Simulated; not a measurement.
# C4O8Rb4, PBE: a self-consistent calculation at fixed positions

Program: an electronic-structure code (development build), plane waves with its own PAW datasets. The cell matches entry 4313231 of the Crystallography Open Database, at 1.040 times its volume per atom.

## Input

Lengths are in Å, energies in eV and positions fractional. Keys for the starting density, mixing and convergence are left out.

```yaml
crystal:
  lattice:
    - [11.436488, 0.0, 0.0]
    - [0.0, 6.377571, 0.0]
    - [0.0, 0.0, 3.669757]
  atoms:
    - { symbol: C, position: [0.44022, 0.0632, 0.0] }
    - { symbol: C, position: [0.55978, 0.9368, 0.0] }
    - { symbol: C, position: [0.94022, 0.4368, 0.0] }
    - { symbol: C, position: [0.05978, 0.5632, 0.0] }
    - { symbol: O, position: [0.45168, 0.2584, 0.0] }
    - { symbol: O, position: [0.54832, 0.7416, 0.0] }
    - { symbol: O, position: [0.95168, 0.2416, 0.0] }
    - { symbol: O, position: [0.04832, 0.7584, 0.0] }
    - { symbol: O, position: [0.34863, 0.97059, 0.0] }
    - { symbol: O, position: [0.65137, 0.02941, 0.0] }
    - { symbol: O, position: [0.84863, 0.52941, 0.0] }
    - { symbol: O, position: [0.15137, 0.47059, 0.0] }
    - { symbol: Rb, position: [0.3472, 0.59303, 0.5] }
    - { symbol: Rb, position: [0.6528, 0.40697, 0.5] }
    - { symbol: Rb, position: [0.8472, 0.90697, 0.5] }
    - { symbol: Rb, position: [0.1528, 0.09303, 0.5] }
kpoints:
  mp_grid: { grid: [2, 3, 5], shift: [0.0, 0.0, 0.5] }
magnetization:
  spin_polarized: false
scf:
  occupations: { method: fermi_dirac }
  lower_state_search: "off"
hamiltonian:
  pseudopotentials: { kind: paw }
  xc: pbe
basis:
  ecutwfc: 420
```

## Result

- Free energy: -18617.1022 eV per cell, -1163.5689 eV per atom (its zero depends on the PAW datasets)
- Energy extrapolated to zero smearing: -18617.1022 eV per cell
- Valence electrons: 100
- k-points at the start of the run: 12
- Spin: not polarised

Electrons near each atom are the smooth valence density's integral over a sphere (radii in Å: C 1.06, O 0.95, Rb 1.40). The spheres may overlap, only waves up to 11 Å⁻¹ are summed, and the values aren't ionic charges.

| Atom | Electrons |
|---|---|
| C 1 | 5.87 |
| C 2 | 5.87 |
| C 3 | 5.87 |
| C 4 | 5.87 |
| O 5 | 5.97 |
| O 6 | 5.97 |
| O 7 | 5.97 |
| O 8 | 5.97 |
| O 9 | 6.05 |
| O 10 | 6.05 |
| O 11 | 6.05 |
| O 12 | 6.05 |
| Rb 13 | 7.46 |
| Rb 14 | 7.46 |
| Rb 15 | 7.46 |
| Rb 16 | 7.46 |

Long-wave Fourier components of the smooth valence density, as its integral over the cell times exp(-iG·r), in electrons:

| h k l | d, Å | Re | Im |
|---|---|---|---|
| 2 0 0 | 5.718 | 11.2 | 0.00 |
| 1 1 0 | 5.570 | -9.47 | 0.00 |
| 1 -1 0 | 5.570 | -9.47 | 0.00 |
| 2 1 0 | 4.258 | -0.96 | 0.00 |
| 2 -1 0 | 4.258 | 0.96 | 0.00 |
| 0 0 1 | 3.670 | 30.0 | 0.00 |
| 3 1 0 | 3.272 | -0.17 | 0.00 |
| 3 -1 0 | 3.272 | -0.17 | 0.00 |
| 0 2 0 | 3.189 | 12.0 | 0.00 |
| 2 0 1 | 3.088 | 21.5 | 0.00 |
| 2 0 -1 | 3.088 | 21.5 | 0.00 |
| 1 2 0 | 3.072 | -9.11 | 0.00 |
| 1 -2 0 | 3.072 | 9.11 | 0.00 |
| 1 1 1 | 3.064 | -25.2 | 0.00 |

This state isn't known to be the ground state.
